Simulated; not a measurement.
# La6Co12B12, a composed functional: a self-consistent calculation at fixed positions

Program: an electronic-structure code (development build), plane waves with its own PAW datasets. The cell is a slab in vacuum. It was generated, and needn't be a real material.

## Input

Lengths are in Å, energies in eV and positions fractional. Keys for the starting density, mixing and convergence are left out.

```yaml
crystal:
  lattice:
    - [5.833535, 0.0, 0.0]
    - [1.188824, 3.608432, 0.0]
    - [0.0, 0.0, 30.559036]
  atoms:
    - { symbol: La, position: [0.125278, 0.957069, 0.079691] }
    - { symbol: La, position: [0.378501, 0.792789, 0.186553] }
    - { symbol: La, position: [0.573407, 0.722744, 0.289669] }
    - { symbol: La, position: [0.763398, 0.60284, 0.414421] }
    - { symbol: La, position: [0.94286, 0.575012, 0.518957] }
    - { symbol: La, position: [0.185615, 0.387001, 0.630506] }
    - { symbol: Co, position: [0.695689, 0.695366, 0.097687], spin: 3.0 }
    - { symbol: Co, position: [0.92476, 0.538693, 0.2207], spin: 3.0 }
    - { symbol: Co, position: [0.135404, 0.403747, 0.320045], spin: 3.0 }
    - { symbol: Co, position: [0.339643, 0.343691, 0.43718], spin: 3.0 }
    - { symbol: Co, position: [0.546073, 0.234709, 0.550027], spin: 3.0 }
    - { symbol: Co, position: [0.506052, 0.778034, 0.010849], spin: 3.0 }
    - { symbol: Co, position: [0.591432, 0.133709, 0.054094], spin: 3.0 }
    - { symbol: Co, position: [0.772881, 0.124191, 0.153183], spin: 3.0 }
    - { symbol: Co, position: [0.009181, 0.01476, 0.269812], spin: 3.0 }
    - { symbol: Co, position: [0.233609, 0.856645, 0.379367], spin: 3.0 }
    - { symbol: Co, position: [0.424738, 0.758521, 0.495254], spin: 3.0 }
    - { symbol: Co, position: [0.690255, 0.622582, 0.600398], spin: 3.0 }
    - { symbol: B, position: [0.77277, 0.674414, 0.041953] }
    - { symbol: B, position: [0.034317, 0.485739, 0.154926] }
    - { symbol: B, position: [0.226586, 0.352502, 0.251333] }
    - { symbol: B, position: [0.493725, 0.220056, 0.370144] }
    - { symbol: B, position: [0.639126, 0.232044, 0.47059] }
    - { symbol: B, position: [0.873284, 0.949843, 0.58583] }
    - { symbol: B, position: [0.262773, 0.406545, 0.009575] }
    - { symbol: B, position: [0.438293, 0.253131, 0.112875] }
    - { symbol: B, position: [0.665972, 0.17663, 0.228675] }
    - { symbol: B, position: [0.855172, 0.090203, 0.340569] }
    - { symbol: B, position: [0.077257, 0.95309, 0.451045] }
    - { symbol: B, position: [0.333922, 0.689014, 0.56354] }
kpoints:
  mp_grid: { grid: [3, 5, 1], shift: [0.0, 0.0, 0.0] }
magnetization:
  spin_polarized: true
scf:
  occupations: { method: gaussian, width: 0.0975 }
hamiltonian:
  pseudopotentials: { kind: paw }
  xc: { exchange: { pbe: 0.4, b88: 0.6 }, correlation: pbe }
basis:
  ecutwfc: 420
```

## Result

- Free energy: -101023.5191 eV per cell, -3367.4506 eV per atom (its zero depends on the PAW datasets)
- Energy extrapolated to zero smearing: -101023.4589 eV per cell
- Valence electrons: 306
- k-points at the start of the run: 8
- Spin: collinear

Electrons near each atom are the smooth valence density's integral over a sphere (radii in Å: La 1.40, Co 1.39, B 1.15). The spheres may overlap, only waves up to 11 Å⁻¹ are summed, and the values aren't ionic charges. The spin moments are the program's own, from other spheres that don't overlap.

| Atom | Electrons | Spin moment, μB |
|---|---|---|
| La 1 | 8.34 | -0.02 |
| La 2 | 8.34 | -0.01 |
| La 3 | 8.34 | -0.02 |
| La 4 | 8.41 | -0.01 |
| La 5 | 8.37 | 0.00 |
| La 6 | 8.26 | 0.00 |
| Co 7 | 17.40 | 0.30 |
| Co 8 | 17.01 | -0.10 |
| Co 9 | 16.56 | 1.05 |
| Co 10 | 16.86 | -0.06 |
| Co 11 | 17.02 | -0.03 |
| Co 12 | 17.09 | 1.01 |
| Co 13 | 17.81 | 0.68 |
| Co 14 | 16.64 | -0.07 |
| Co 15 | 16.85 | 0.24 |
| Co 16 | 16.49 | 0.85 |
| Co 17 | 16.77 | -0.28 |
| Co 18 | 16.77 | 0.08 |
| B 19 | 3.68 | -0.03 |
| B 20 | 2.50 | 0.00 |
| B 21 | 2.80 | -0.02 |
| B 22 | 2.52 | -0.04 |
| B 23 | 2.77 | 0.01 |
| B 24 | 2.78 | 0.00 |
| B 25 | 2.30 | -0.11 |
| B 26 | 2.71 | -0.01 |
| B 27 | 2.62 | -0.01 |
| B 28 | 2.47 | -0.05 |
| B 29 | 2.51 | -0.01 |
| B 30 | 2.85 | 0.00 |

Long-wave Fourier components of the smooth valence density, as its integral over the cell times exp(-iG·r), in electrons:

| h k l | d, Å | Re | Im |
|---|---|---|---|
| 0 0 1 | 30.559 | -45.5 | -120 |
| 0 0 2 | 15.280 | 45.0 | -49.0 |
| 0 0 3 | 10.186 | -2.34 | -3.86 |
| 0 0 4 | 7.640 | 5.14 | -43.3 |
| 0 0 5 | 6.112 | 11.8 | -22.0 |
| 1 0 0 | 5.541 | -29.3 | 13.3 |
| 1 0 1 | 5.452 | -2.52 | 11.4 |
| 1 0 -1 | 5.452 | 0.03 | 59.2 |
| 1 0 2 | 5.209 | -13.5 | 22.9 |
| 1 0 -2 | 5.209 | -136 | -16.5 |
| 0 0 6 | 5.093 | -17.4 | -5.59 |
| 1 0 3 | 4.867 | -5.64 | 6.06 |
| 1 0 -3 | 4.867 | 18.6 | -53.4 |
| 1 0 4 | 4.485 | 7.44 | 6.80 |

This state isn't known to be the ground state.
